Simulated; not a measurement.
# Bi4Se6, a composed functional: a self-consistent calculation at fixed positions

Program: an electronic-structure code (development build), plane waves with its own PAW datasets. The cell is disordered. It was generated, and needn't be a real material.

## Input

Lengths are in Å, energies in eV and positions fractional. Keys for the starting density, mixing and convergence are left out.

```yaml
crystal:
  lattice:
    - [5.087105, -0.149775, 4.832776]
    - [-2.248976, 6.802696, 1.591408]
    - [-6.630652, 0.103383, 2.45111]
  atoms:
    - { symbol: Bi, position: [0.777137, 0.598437, 0.865612] }
    - { symbol: Bi, position: [0.33479, 0.916338, 0.579009] }
    - { symbol: Bi, position: [0.664452, 0.33583, 0.41541] }
    - { symbol: Bi, position: [0.861137, 0.049861, 0.973474] }
    - { symbol: Se, position: [0.064046, 0.545782, 0.642561] }
    - { symbol: Se, position: [0.194832, 0.650711, 0.267439] }
    - { symbol: Se, position: [0.531351, 0.782788, 0.11137] }
    - { symbol: Se, position: [0.423371, 0.314612, 0.704394] }
    - { symbol: Se, position: [0.840935, 0.941654, 0.450572] }
    - { symbol: Se, position: [0.339042, 0.129058, 0.102787] }
kpoints:
  mp_grid: { grid: [3, 3, 3], shift: [0.0, 0.0, 0.5] }
magnetization:
  spin_polarized: false
scf:
  occupations: { method: fermi_dirac }
  lower_state_search: "off"
hamiltonian:
  pseudopotentials: { kind: paw }
  xc: { exchange: { slater: 0.87, pbe: 0.13 }, correlation: lyp }
basis:
  ecutwfc: 420
```

## Result

- Free energy: -80264.1726 eV per cell, -8026.4173 eV per atom (its zero depends on the PAW datasets)
- Energy extrapolated to zero smearing: -80264.0714 eV per cell
- Valence electrons: 156
- k-points at the start of the run: 14
- Spin: not polarised

Electrons near each atom are the smooth valence density's integral over a sphere (radii in Å: Bi 1.40, Se 1.40). The spheres may overlap, only waves up to 11 Å⁻¹ are summed, and the values aren't ionic charges.

| Atom | Electrons |
|---|---|
| Bi 1 | 12.63 |
| Bi 2 | 12.61 |
| Bi 3 | 12.64 |
| Bi 4 | 12.65 |
| Se 5 | 14.70 |
| Se 6 | 14.69 |
| Se 7 | 14.71 |
| Se 8 | 14.72 |
| Se 9 | 14.71 |
| Se 10 | 14.72 |

Long-wave Fourier components of the smooth valence density, as its integral over the cell times exp(-iG·r), in electrons:

| h k l | d, Å | Re | Im |
|---|---|---|---|
| 0 1 0 | 6.774 | 4.65 | 10.5 |
| 1 0 0 | 6.273 | -11.2 | -1.25 |
| 0 0 1 | 5.880 | -6.83 | -0.67 |
| 1 0 -1 | 5.732 | -4.54 | -2.27 |
| 0 1 1 | 5.601 | 21.5 | -14.7 |
| 1 -1 -1 | 5.161 | 2.60 | 0.86 |
| 1 1 0 | 4.820 | -6.91 | 18.1 |
| 1 -1 0 | 4.412 | -7.46 | -9.37 |
| 1 1 -1 | 3.866 | -11.2 | -8.24 |
| 0 1 -1 | 3.792 | -3.55 | 16.3 |
| 1 1 1 | 3.603 | -18.7 | -35.8 |
| 1 0 1 | 3.575 | -13.5 | 8.97 |
| 0 2 1 | 3.571 | -20.2 | -19.5 |
| 1 -1 -2 | 3.501 | 9.21 | -4.65 |

This state isn't known to be the ground state.
